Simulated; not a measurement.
# Ru4Nd4Dy2, PBE +U: a self-consistent calculation at fixed positions

Program: an electronic-structure code (development build), plane waves with its own PAW datasets. The cell is a known structure type with other elements put in, then strained and with its atoms displaced. It was generated, and needn't be a real material.

## Input

Lengths are in Å, energies in eV and positions fractional. Keys for the starting density, mixing and convergence are left out.

```yaml
crystal:
  lattice:
    - [8.375955, 0.1503, -0.142145]
    - [0.1503, 8.393195, 0.120145]
    - [-0.070139, 0.059284, 3.988029]
  atoms:
    - { symbol: Ru, position: [0.382868, 0.866108, 0.000779], spin: 2.0 }
    - { symbol: Ru, position: [0.115695, 0.367242, 0.962512], spin: 2.0 }
    - { symbol: Ru, position: [0.635436, 0.1387, 0.01969], spin: 2.0 }
    - { symbol: Ru, position: [0.877863, 0.627412, 0.01528], spin: 2.0 }
    - { symbol: Nd, position: [0.184148, 0.682042, 0.52299], spin: 3.0 }
    - { symbol: Nd, position: [0.346711, 0.158607, 0.493376], spin: 3.0 }
    - { symbol: Nd, position: [0.820172, 0.340821, 0.486056], spin: 3.0 }
    - { symbol: Nd, position: [0.685901, 0.824931, 0.451338], spin: 3.0 }
    - { symbol: Dy, position: [0.00179, 0.992716, 0.997149], spin: 5.0 }
    - { symbol: Dy, position: [0.504395, 0.502928, 0.991503], spin: 5.0 }
kpoints:
  mp_grid: { grid: [2, 2, 5], shift: [0.5, 0.5, 0.5] }
magnetization:
  spin_polarized: true
scf:
  occupations: { method: fermi_dirac }
hamiltonian:
  pseudopotentials: { kind: paw }
  xc: pbe
  hubbard:
    projectors: all-electron-ortho-atomic
    sites:
      - { species: Dy, l: f, u_eff: 5.59 }
      - { species: Nd, l: f, u_eff: 2.97 }
      - { species: Ru, l: d, u_eff: 0.96 }
basis:
  ecutwfc: 420
```

## Result

- Free energy: -74041.7956 eV per cell, -7404.1796 eV per atom (its zero depends on the PAW datasets)
- Energy extrapolated to zero smearing: -74041.6031 eV per cell
- Valence electrons: 160
- k-points at the start of the run: 10
- Spin: collinear
- Total spin moment of the cell: about 21.2 μB

Electrons near each atom are the smooth valence density's integral over a sphere (radii in Å: Ru 1.40, Nd 1.40, Dy 1.40). The spheres may overlap, only waves up to 11 Å⁻¹ are summed, and the values aren't ionic charges. The spin moments are the program's own, from other spheres that don't overlap.

| Atom | Electrons | Spin moment, μB |
|---|---|---|
| Ru 1 | 14.95 | -0.67 |
| Ru 2 | 14.83 | -1.00 |
| Ru 3 | 14.94 | -0.67 |
| Ru 4 | 14.94 | -0.78 |
| Nd 5 | 11.46 | 3.15 |
| Nd 6 | 11.44 | 3.16 |
| Nd 7 | 11.48 | 3.13 |
| Nd 8 | 11.49 | 3.11 |
| Dy 9 | 17.61 | 5.23 |
| Dy 10 | 17.63 | 5.22 |

Long-wave Fourier components of the smooth valence density, as its integral over the cell times exp(-iG·r), in electrons:

| h k l | d, Å | Re | Im |
|---|---|---|---|
| 0 1 0 | 8.386 | -0.36 | 2.05 |
| 1 0 0 | 8.368 | -0.68 | 3.06 |
| 1 1 0 | 6.035 | -0.28 | -1.43 |
| 1 -1 0 | 5.818 | -4.55 | -3.01 |
| 0 2 0 | 4.193 | 6.12 | 1.36 |
| 2 0 0 | 4.184 | 10.2 | 1.23 |
| 0 0 1 | 3.985 | 42.6 | -1.37 |
| 1 2 0 | 3.805 | 8.35 | 3.82 |
| 2 1 0 | 3.800 | -11.8 | -0.17 |
| 1 -2 0 | 3.695 | -5.82 | -3.22 |
| 2 -1 0 | 3.690 | 11.0 | 2.15 |
| 1 0 -1 | 3.648 | -5.69 | -1.81 |
| 0 1 1 | 3.642 | 1.26 | -3.72 |
| 0 1 -1 | 3.558 | -2.53 | 3.89 |

This state isn't known to be the ground state. An open f shell has many self-consistent states, and a run often ends in a higher one.
